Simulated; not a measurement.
# Zn2W2O8, a composed functional: a self-consistent calculation at fixed positions

Program: an electronic-structure code (development build), plane waves with its own PAW datasets. The cell is disordered. It was generated, and needn't be a real material.

## Input

Lengths are in Å, energies in eV and positions fractional. Keys for the starting density, mixing and convergence are left out.

```yaml
crystal:
  lattice:
    - [5.357335, -0.334026, 0.109213]
    - [0.511113, 5.339381, 0.793683]
    - [-0.452782, -0.070361, 5.04578]
  atoms:
    - { symbol: Zn, position: [0.245602, 0.549388, 0.288994] }
    - { symbol: Zn, position: [0.051828, 0.855053, 0.628897] }
    - { symbol: W, position: [0.020382, 0.33443, 0.830184] }
    - { symbol: W, position: [0.62958, 0.914456, 0.235815] }
    - { symbol: O, position: [0.055002, 0.187882, 0.322578] }
    - { symbol: O, position: [0.060219, 0.896656, 0.0647] }
    - { symbol: O, position: [0.737453, 0.313216, 0.415589] }
    - { symbol: O, position: [0.361539, 0.118392, 0.550336] }
    - { symbol: O, position: [0.636943, 0.596378, 0.644483] }
    - { symbol: O, position: [0.447387, 0.82651, 0.791479] }
    - { symbol: O, position: [0.689095, 0.047315, 0.695213] }
    - { symbol: O, position: [0.486791, 0.316747, 0.797251] }
kpoints:
  mp_grid: { grid: [4, 4, 4], shift: [0.5, 0.5, 0.0] }
magnetization:
  spin_polarized: false
scf:
  occupations: { method: fermi_dirac }
  lower_state_search: "off"
hamiltonian:
  pseudopotentials: { kind: paw }
  xc: { exchange: r2scan, correlation: pbe }
basis:
  ecutwfc: 500
```

## Result

- Free energy: -31951.7735 eV per cell, -2662.6478 eV per atom (its zero depends on the PAW datasets)
- Energy extrapolated to zero smearing: -31951.5952 eV per cell
- Valence electrons: 100
- k-points at the start of the run: 32
- Spin: not polarised

Electrons near each atom are the smooth valence density's integral over a sphere (radii in Å: Zn 1.40, W 1.40, O 0.95). The spheres may overlap, only waves up to 11 Å⁻¹ are summed, and the values aren't ionic charges.

| Atom | Electrons |
|---|---|
| Zn 1 | 10.96 |
| Zn 2 | 11.23 |
| W 3 | 11.65 |
| W 4 | 11.62 |
| O 5 | 5.44 |
| O 6 | 5.48 |
| O 7 | 5.39 |
| O 8 | 5.44 |
| O 9 | 5.37 |
| O 10 | 5.41 |
| O 11 | 5.46 |
| O 12 | 5.37 |

Long-wave Fourier components of the smooth valence density, as its integral over the cell times exp(-iG·r), in electrons:

| h k l | d, Å | Re | Im |
|---|---|---|---|
| 0 1 0 | 5.375 | 9.59 | -1.36 |
| 1 0 0 | 5.351 | 3.79 | -2.95 |
| 0 0 1 | 5.014 | -12.7 | 7.67 |
| 0 1 1 | 3.922 | 2.58 | 2.66 |
| 1 1 0 | 3.880 | 2.20 | 3.69 |
| 1 0 -1 | 3.800 | 6.25 | -1.65 |
| 1 -1 0 | 3.710 | -3.17 | 10.5 |
| 1 0 1 | 3.532 | -0.52 | -2.02 |
| 0 1 -1 | 3.455 | -4.38 | -0.50 |
| 1 -1 -1 | 3.201 | -16.0 | 5.81 |
| 1 1 1 | 3.127 | 3.40 | -0.44 |
| 1 1 -1 | 3.013 | -10.4 | -2.97 |
| 1 -1 1 | 2.803 | 13.5 | 9.04 |
| 0 2 0 | 2.688 | -0.17 | 14.3 |

This state isn't known to be the ground state.
